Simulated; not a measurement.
# CuSi8C9, PBE: a self-consistent calculation at fixed positions

Program: an electronic-structure code (development build), plane waves with its own PAW datasets. The cell is a slab in vacuum. It was generated, and needn't be a real material.

## Input

Lengths are in Å, energies in eV and positions fractional. Keys for the starting density, mixing and convergence are left out.

```yaml
crystal:
  lattice:
    - [9.39827489, 0.0, 0.0]
    - [-4.69913745, 8.13914481, 0.0]
    - [0.0, 0.0, 12.0]
  atoms:
    - { symbol: Cu, position: [0.0, 0.0, 0.5] }
    - { symbol: Si, position: [0.0, 0.333333333, 0.5] }
    - { symbol: Si, position: [0.0, 0.666666667, 0.5] }
    - { symbol: Si, position: [0.333333333, 0.0, 0.5] }
    - { symbol: Si, position: [0.333333333, 0.333333333, 0.5] }
    - { symbol: Si, position: [0.333333333, 0.666666667, 0.5] }
    - { symbol: Si, position: [0.666666667, 0.0, 0.5] }
    - { symbol: Si, position: [0.666666667, 0.333333333, 0.5] }
    - { symbol: Si, position: [0.666666667, 0.666666667, 0.5] }
    - { symbol: C, position: [0.116324735, 0.23264947, 0.5] }
    - { symbol: C, position: [0.111111111, 0.555555556, 0.5] }
    - { symbol: C, position: [0.116324735, 0.883675265, 0.5] }
    - { symbol: C, position: [0.444444444, 0.222222222, 0.5] }
    - { symbol: C, position: [0.444444444, 0.555555556, 0.5] }
    - { symbol: C, position: [0.444444444, 0.888888889, 0.5] }
    - { symbol: C, position: [0.777777778, 0.222222222, 0.5] }
    - { symbol: C, position: [0.777777778, 0.555555556, 0.5] }
    - { symbol: C, position: [0.76735053, 0.883675265, 0.5] }
kpoints:
  mp_grid: { grid: [3, 3, 1], shift: [0.0, 0.0, 0.0] }
magnetization:
  spin_polarized: true
  initial_magnetization: 1.0
scf:
  occupations: { method: gaussian, width: 0.016 }
hamiltonian:
  pseudopotentials: { kind: paw }
  xc: pbe
basis:
  ecutwfc: 420
total_charge: -2
```

## Result

- Free energy: -13960.6673 eV per cell, -775.5926 eV per atom (its zero depends on the PAW datasets)
- Energy extrapolated to zero smearing: -13960.6670 eV per cell
- Valence electrons: 89
- k-points at the start of the run: 3
- Spin: collinear
- Total spin moment of the cell: about -0.8 μB

Electrons near each atom are the smooth valence density's integral over a sphere (radii in Å: Cu 1.40, Si 1.40, C 1.06). The spheres may overlap, only waves up to 11 Å⁻¹ are summed, and the values aren't ionic charges. The spin moments are the program's own, from other spheres that don't overlap.

| Atom | Electrons | Spin moment, μB |
|---|---|---|
| Cu 1 | 19.23 | -0.21 |
| Si 2 | 4.43 | 0.00 |
| Si 3 | 4.43 | 0.00 |
| Si 4 | 4.43 | 0.00 |
| Si 5 | 4.43 | 0.00 |
| Si 6 | 4.34 | 0.00 |
| Si 7 | 4.43 | 0.00 |
| Si 8 | 4.35 | 0.00 |
| Si 9 | 4.43 | 0.00 |
| C 10 | 4.07 | -0.06 |
| C 11 | 4.14 | -0.01 |
| C 12 | 4.07 | -0.06 |
| C 13 | 4.15 | 0.00 |
| C 14 | 4.14 | -0.01 |
| C 15 | 4.14 | -0.01 |
| C 16 | 4.15 | 0.00 |
| C 17 | 4.15 | 0.00 |
| C 18 | 4.07 | -0.06 |

Long-wave Fourier components of the smooth valence density, as its integral over the cell times exp(-iG·r), in electrons:

| h k l | d, Å | Re | Im |
|---|---|---|---|
| 0 0 1 | 12.000 | -84.3 | 0.00 |
| 0 1 0 | 8.139 | 14.7 | 0.22 |
| 1 0 0 | 8.139 | 14.7 | -0.22 |
| 1 -1 0 | 8.139 | 14.7 | 0.22 |
| 0 1 1 | 6.736 | -14.5 | -0.20 |
| 0 1 -1 | 6.736 | -14.5 | -0.20 |
| 1 0 1 | 6.736 | -14.5 | 0.20 |
| 1 0 -1 | 6.736 | -14.5 | 0.20 |
| 1 -1 1 | 6.736 | -14.5 | -0.20 |
| 1 -1 -1 | 6.736 | -14.5 | -0.20 |
| 0 0 2 | 6.000 | 72.8 | 0.00 |
| 0 1 2 | 4.830 | 14.2 | 0.16 |
| 0 1 -2 | 4.830 | 14.2 | 0.16 |
| 1 0 2 | 4.830 | 14.2 | -0.16 |

This state isn't known to be the ground state.
